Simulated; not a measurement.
# Rh3Sm, r2SCAN: a self-consistent calculation at fixed positions

Program: an electronic-structure code (development build), plane waves with its own PAW datasets. The cell is a known structure type with other elements put in, then strained and with its atoms displaced. It was generated, and needn't be a real material.

## Input

Lengths are in Å, energies in eV and positions fractional. Keys for the starting density, mixing and convergence are left out.

```yaml
crystal:
  lattice:
    - [3.9715, 0.080576, 0.087044]
    - [0.080576, 4.051276, -0.052886]
    - [0.087044, -0.052886, 3.947379]
  atoms:
    - { symbol: Rh, position: [0.010073, 0.481865, 0.475862] }
    - { symbol: Rh, position: [0.506903, 0.982006, 0.467165] }
    - { symbol: Rh, position: [0.494093, 0.488238, 0.012562] }
    - { symbol: Sm, position: [0.980382, 0.993376, 0.997778] }
kpoints:
  mp_grid: { grid: [5, 5, 5], shift: [0.5, 0.0, 0.5] }
magnetization:
  spin_polarized: false
scf:
  occupations: { method: fermi_dirac }
  lower_state_search: standard
hamiltonian:
  pseudopotentials: { kind: paw }
  xc: r2scan
basis:
  ecutwfc: 500
```

## Result

- Free energy: -27500.3067 eV per cell, -6875.0767 eV per atom (its zero depends on the PAW datasets)
- Energy extrapolated to zero smearing: -27500.1531 eV per cell
- Valence electrons: 67
- k-points at the start of the run: 63
- Spin: not polarised

Electrons near each atom are the smooth valence density's integral over a sphere (radii in Å: Rh 1.40, Sm 1.40). The spheres may overlap, only waves up to 11 Å⁻¹ are summed, and the values aren't ionic charges.

| Atom | Electrons |
|---|---|
| Rh 1 | 16.40 |
| Rh 2 | 16.43 |
| Rh 3 | 16.41 |
| Sm 4 | 14.12 |

Long-wave Fourier components of the smooth valence density, as its integral over the cell times exp(-iG·r), in electrons:

| h k l | d, Å | Re | Im |
|---|---|---|---|
| 0 1 0 | 4.048 | -1.98 | -0.52 |
| 1 0 0 | 3.966 | -2.11 | 0.62 |
| 0 0 1 | 3.943 | -1.65 | -5.47 |
| 1 1 0 | 2.893 | -2.21 | 1.28 |
| 0 1 -1 | 2.865 | -1.92 | -0.76 |
| 1 0 1 | 2.861 | -2.22 | 2.32 |
| 0 1 1 | 2.786 | -1.91 | -0.03 |
| 1 -1 0 | 2.776 | -1.81 | 3.63 |
| 1 0 -1 | 2.736 | -2.12 | -0.62 |
| 1 1 1 | 2.347 | 30.8 | 5.36 |
| 1 -1 1 | 2.326 | 30.9 | -0.15 |
| 1 1 -1 | 2.318 | 30.6 | 0.54 |
| 1 -1 -1 | 2.218 | 28.2 | -4.54 |
| 0 2 0 | 2.024 | 25.0 | 4.49 |

This state isn't known to be the ground state.
